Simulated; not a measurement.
# Rb2Cu6S4, a composed functional: a self-consistent calculation at fixed positions

Program: an electronic-structure code (development build), plane waves with its own PAW datasets. The cell is strained, with displaced atoms. It was generated, and needn't be a real material.

## Input

Lengths are in Å, energies in eV and positions fractional. Keys for the starting density, mixing and convergence are left out.

```yaml
crystal:
  lattice:
    - [0.002466, 3.917474, 0.002135]
    - [7.359055, -1.954103, 0.003938]
    - [3.139334, -0.002214, -7.689187]
  atoms:
    - { symbol: Rb, position: [0.152569, 0.273081, 0.955668] }
    - { symbol: Rb, position: [0.878967, 0.734425, 0.034122] }
    - { symbol: Cu, position: [0.604697, 0.19126, 0.360219] }
    - { symbol: Cu, position: [0.404961, 0.805979, 0.633613] }
    - { symbol: Cu, position: [0.695005, 0.368052, 0.577525] }
    - { symbol: Cu, position: [0.339215, 0.6198, 0.423667] }
    - { symbol: Cu, position: [0.081172, 0.119043, 0.590717] }
    - { symbol: Cu, position: [0.938167, 0.872959, 0.420379] }
    - { symbol: S, position: [0.476592, 0.959615, 0.249175] }
    - { symbol: S, position: [0.527533, 0.046511, 0.748871] }
    - { symbol: S, position: [0.191397, 0.378944, 0.32506] }
    - { symbol: S, position: [0.802538, 0.611483, 0.67174] }
kpoints:
  mp_grid: { grid: [5, 3, 3], shift: [0.0, 0.0, 0.0] }
magnetization:
  spin_polarized: false
scf:
  occupations: { method: fermi_dirac, width: 0.0723 }
  lower_state_search: "off"
hamiltonian:
  pseudopotentials: { kind: paw }
  xc:
    exchange: { pbe: { weight: 1.0, kappa: 1.019, mu: 0.1346 } }
    correlation: pbe
basis:
  ecutwfc: 420
```

## Result

- Free energy: -49518.8037 eV per cell, -4126.5670 eV per atom (its zero depends on the PAW datasets)
- Energy extrapolated to zero smearing: -49518.8024 eV per cell
- Valence electrons: 156
- k-points at the start of the run: 23
- Spin: not polarised

Electrons near each atom are the smooth valence density's integral over a sphere (radii in Å: Rb 1.40, Cu 1.40, S 1.32). The spheres may overlap, only waves up to 11 Å⁻¹ are summed, and the values aren't ionic charges.

| Atom | Electrons |
|---|---|
| Rb 1 | 7.49 |
| Rb 2 | 7.50 |
| Cu 3 | 18.78 |
| Cu 4 | 18.72 |
| Cu 5 | 18.77 |
| Cu 6 | 18.66 |
| Cu 7 | 18.83 |
| Cu 8 | 18.82 |
| S 9 | 5.44 |
| S 10 | 5.48 |
| S 11 | 5.44 |
| S 12 | 5.47 |

Long-wave Fourier components of the smooth valence density, as its integral over the cell times exp(-iG·r), in electrons:

| h k l | d, Å | Re | Im |
|---|---|---|---|
| 0 0 1 | 7.691 | -76.9 | 1.17 |
| 0 1 0 | 6.816 | 13.6 | -0.59 |
| 0 1 1 | 6.451 | -6.61 | 0.19 |
| 0 1 -1 | 4.351 | -5.36 | -1.25 |
| 0 1 2 | 4.071 | -8.12 | 1.35 |
| 0 0 2 | 3.846 | 26.5 | -0.96 |
| 1 0 0 | 3.767 | -8.72 | -0.03 |
| 1 -1 0 | 3.764 | -4.25 | -0.64 |
| 0 2 1 | 3.671 | -0.24 | -0.38 |
| 1 -1 -1 | 3.530 | 5.99 | -0.84 |
| 1 0 1 | 3.530 | 12.7 | 0.69 |
| 0 2 0 | 3.408 | -25.7 | -0.10 |
| 1 0 -1 | 3.253 | 5.67 | -2.37 |
| 1 -1 1 | 3.248 | 5.25 | 0.02 |

This state isn't known to be the ground state.
